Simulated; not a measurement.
# Ag4S4, PBE: a self-consistent calculation at fixed positions

Program: an electronic-structure code (development build), plane waves with its own PAW datasets. The cell is a known structure type with other elements put in, then strained and with its atoms displaced. It was generated, and needn't be a real material.

## Input

Lengths are in Å, energies in eV and positions fractional. Keys for the starting density, mixing and convergence are left out.

```yaml
crystal:
  lattice:
    - [1.852187, 3.282798, 0.125999]
    - [-1.847306, 3.27998, 0.055264]
    - [0.305828, 0.452471, 15.622734]
  atoms:
    - { symbol: Ag, position: [0.334267, 0.372319, 0.16619] }
    - { symbol: Ag, position: [0.697598, 0.696177, 0.674557] }
    - { symbol: Ag, position: [0.320176, 0.304618, 0.332522] }
    - { symbol: Ag, position: [0.633522, 0.703034, 0.829901] }
    - { symbol: S, position: [0.288685, 0.359699, 0.60667] }
    - { symbol: S, position: [0.664123, 0.608894, 0.09209] }
    - { symbol: S, position: [0.312377, 0.352926, 0.893168] }
    - { symbol: S, position: [0.651606, 0.664285, 0.41266] }
kpoints:
  mp_grid: { grid: [6, 6, 2], shift: [0.5, 0.0, 0.5] }
magnetization:
  spin_polarized: false
scf:
  occupations: { method: fermi_dirac }
  lower_state_search: "off"
hamiltonian:
  pseudopotentials: { kind: paw }
  xc: pbe
basis:
  ecutwfc: 420
```

## Result

- Free energy: -33965.4915 eV per cell, -4245.6864 eV per atom (its zero depends on the PAW datasets)
- Energy extrapolated to zero smearing: -33965.3727 eV per cell
- Valence electrons: 100
- k-points at the start of the run: 36
- Spin: not polarised

Electrons near each atom are the smooth valence density's integral over a sphere (radii in Å: Ag 1.40, S 1.32). The spheres may overlap, only waves up to 11 Å⁻¹ are summed, and the values aren't ionic charges.

| Atom | Electrons |
|---|---|
| Ag 1 | 18.22 |
| Ag 2 | 18.36 |
| Ag 3 | 18.07 |
| Ag 4 | 18.30 |
| S 5 | 5.37 |
| S 6 | 5.29 |
| S 7 | 5.29 |
| S 8 | 5.13 |

Long-wave Fourier components of the smooth valence density, as its integral over the cell times exp(-iG·r), in electrons:

| h k l | d, Å | Re | Im |
|---|---|---|---|
| 0 0 1 | 15.596 | 0.49 | 1.64 |
| 0 0 2 | 7.798 | -30.5 | 0.29 |
| 0 0 3 | 5.199 | -0.56 | -4.19 |
| 0 0 4 | 3.899 | -36.6 | 0.60 |
| 1 1 0 | 3.277 | -35.3 | 1.93 |
| 1 1 1 | 3.244 | 35.5 | -5.19 |
| 0 1 0 | 3.221 | -29.2 | 2.90 |
| 1 0 0 | 3.220 | -30.3 | -1.69 |
| 1 0 1 | 3.193 | -36.7 | -0.87 |
| 1 1 -1 | 3.171 | -24.9 | 5.19 |
| 0 1 -1 | 3.158 | 32.8 | -3.10 |
| 0 1 1 | 3.150 | -38.2 | 5.36 |
| 0 0 5 | 3.119 | -1.96 | -0.19 |
| 1 0 -1 | 3.116 | 30.4 | -0.32 |

This state isn't known to be the ground state.
